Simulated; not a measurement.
# Mg2Si2Ce, PBE: a self-consistent calculation at fixed positions

Program: an electronic-structure code (development build), plane waves with its own PAW datasets. The cell is a slab in vacuum. It was generated, and needn't be a real material.

## Input

Lengths are in Å, energies in eV and positions fractional. Keys for the starting density, mixing and convergence are left out.

```yaml
crystal:
  lattice:
    - [5.744153, 0.0, 0.0]
    - [0.001628, -4.230847, 0.0]
    - [0.0, 0.0, 15.917473]
  atoms:
    - { symbol: Mg, position: [0.482118, 0.480923, 0.199412] }
    - { symbol: Mg, position: [0.551032, 0.95892, 0.072876] }
    - { symbol: Si, position: [0.218828, 0.508159, 0.065087] }
    - { symbol: Si, position: [0.818329, 0.53892, 0.090912] }
    - { symbol: Ce, position: [0.01604, 0.012933, 0.194486] }
kpoints:
  mp_grid: { grid: [3, 4, 1], shift: [0.0, 0.5, 0.0] }
magnetization:
  spin_polarized: false
scf:
  occupations: { method: fermi_dirac }
  lower_state_search: "off"
hamiltonian:
  pseudopotentials: { kind: paw }
  xc: pbe
basis:
  ecutwfc: 420
```

## Result

- Free energy: -11692.9625 eV per cell, -2338.5925 eV per atom (its zero depends on the PAW datasets)
- Energy extrapolated to zero smearing: -11692.7952 eV per cell
- Valence electrons: 40
- k-points at the start of the run: 6
- Spin: not polarised

Electrons near each atom are the smooth valence density's integral over a sphere (radii in Å: Mg 1.40, Si 1.40, Ce 1.40). The spheres may overlap, only waves up to 11 Å⁻¹ are summed, and the values aren't ionic charges.

| Atom | Electrons |
|---|---|
| Mg 1 | 9.00 |
| Mg 2 | 9.05 |
| Si 3 | 3.21 |
| Si 4 | 3.47 |
| Ce 5 | 9.34 |

Long-wave Fourier components of the smooth valence density, as its integral over the cell times exp(-iG·r), in electrons:

| h k l | d, Å | Re | Im |
|---|---|---|---|
| 0 0 1 | 15.918 | 22.6 | -28.1 |
| 0 0 2 | 7.959 | -5.91 | -25.2 |
| 1 0 0 | 5.744 | -6.55 | 0.65 |
| 1 0 1 | 5.403 | -5.77 | 4.59 |
| 1 0 -1 | 5.403 | -5.30 | -1.68 |
| 0 0 3 | 5.306 | -12.5 | -4.64 |
| 1 0 2 | 4.658 | -1.76 | 7.12 |
| 1 0 -2 | 4.658 | -4.43 | -2.69 |
| 0 1 0 | 4.231 | 2.47 | 1.18 |
| 0 1 1 | 4.089 | 3.00 | 1.56 |
| 0 1 -1 | 4.089 | 3.40 | 2.22 |
| 0 0 4 | 3.979 | -0.34 | 3.28 |
| 1 0 3 | 3.897 | 2.49 | 5.73 |
| 1 0 -3 | 3.897 | -4.03 | -4.02 |

This state isn't known to be the ground state.
